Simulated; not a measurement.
# Eu4Pd2, r2SCAN +U: a self-consistent calculation at fixed positions

Program: an electronic-structure code (development build), plane waves with its own PAW datasets. The cell is a known structure type with other elements put in, at an estimated volume. It was generated, and needn't be a real material.

## Input

Lengths are in Å, energies in eV and positions fractional. Keys for the starting density, mixing and convergence are left out.

```yaml
crystal:
  lattice:
    - [0.0, 0.0, 6.17710065]
    - [3.80117291, -3.80117291, 3.08855083]
    - [3.80117291, 3.80117291, -3.08855083]
  atoms:
    - { symbol: Eu, position: [0.6635, 0.5, 0.827] }
    - { symbol: Eu, position: [0.1635, 0.173, 0.5] }
    - { symbol: Eu, position: [0.3365, 0.5, 0.173] }
    - { symbol: Eu, position: [0.8365, 0.827, 0.5] }
    - { symbol: Pd, position: [0.25, 0.0, 0.0] }
    - { symbol: Pd, position: [0.75, 0.0, 0.0] }
kpoints:
  mp_grid: { grid: [4, 4, 4], shift: [0.0, 0.0, 0.0] }
magnetization:
  spin_polarized: true
scf:
  occupations: { method: fermi_dirac, width: 0.0561 }
hamiltonian:
  pseudopotentials: { kind: paw }
  xc: r2scan
  hubbard:
    projectors: all-electron-ortho-atomic
    sites:
      - { species: Eu, l: f, u_eff: 4.95 }
      - { species: Pd, l: d, u_eff: 2.78 }
basis:
  ecutwfc: 500
```

## Result

- Free energy: -49092.7639 eV per cell, -8182.1273 eV per atom (its zero depends on the PAW datasets)
- Energy extrapolated to zero smearing: -49092.7406 eV per cell
- Valence electrons: 104
- k-points at the start of the run: 13
- Spin: collinear
- Total spin moment of the cell: about 30.5 μB

Electrons near each atom are the smooth valence density's integral over a sphere (radii in Å: Eu 1.40, Pd 1.40). The spheres may overlap, only waves up to 11 Å⁻¹ are summed, and the values aren't ionic charges. The spin moments are the program's own, from other spheres that don't overlap.

| Atom | Electrons | Spin moment, μB |
|---|---|---|
| Eu 1 | 14.87 | 7.12 |
| Eu 2 | 14.87 | 7.12 |
| Eu 3 | 14.87 | 7.12 |
| Eu 4 | 14.87 | 7.12 |
| Pd 5 | 17.29 | -0.03 |
| Pd 6 | 17.29 | -0.03 |

Long-wave Fourier components of the smooth valence density, as its integral over the cell times exp(-iG·r), in electrons:

| h k l | d, Å | Re | Im |
|---|---|---|---|
| 0 1 0 | 5.376 | 16.7 | 0.00 |
| 0 0 1 | 5.376 | 16.7 | 0.00 |
| 0 1 1 | 3.801 | 5.95 | 0.00 |
| 0 1 -1 | 3.801 | 5.95 | 0.00 |
| 2 1 -1 | 3.089 | 16.2 | 0.00 |
| 1 2 0 | 2.978 | -29.5 | 0.00 |
| 1 2 -1 | 2.978 | 29.5 | 0.00 |
| 1 0 1 | 2.978 | -29.5 | 0.00 |
| 1 0 -2 | 2.978 | 29.5 | 0.00 |
| 1 1 1 | 2.978 | 29.5 | 0.00 |
| 1 1 -2 | 2.978 | -29.5 | 0.00 |
| 1 -1 0 | 2.978 | 29.5 | 0.00 |
| 1 -1 -1 | 2.978 | -29.5 | 0.00 |
| 0 2 0 | 2.688 | 28.9 | 0.00 |

This state isn't known to be the ground state.
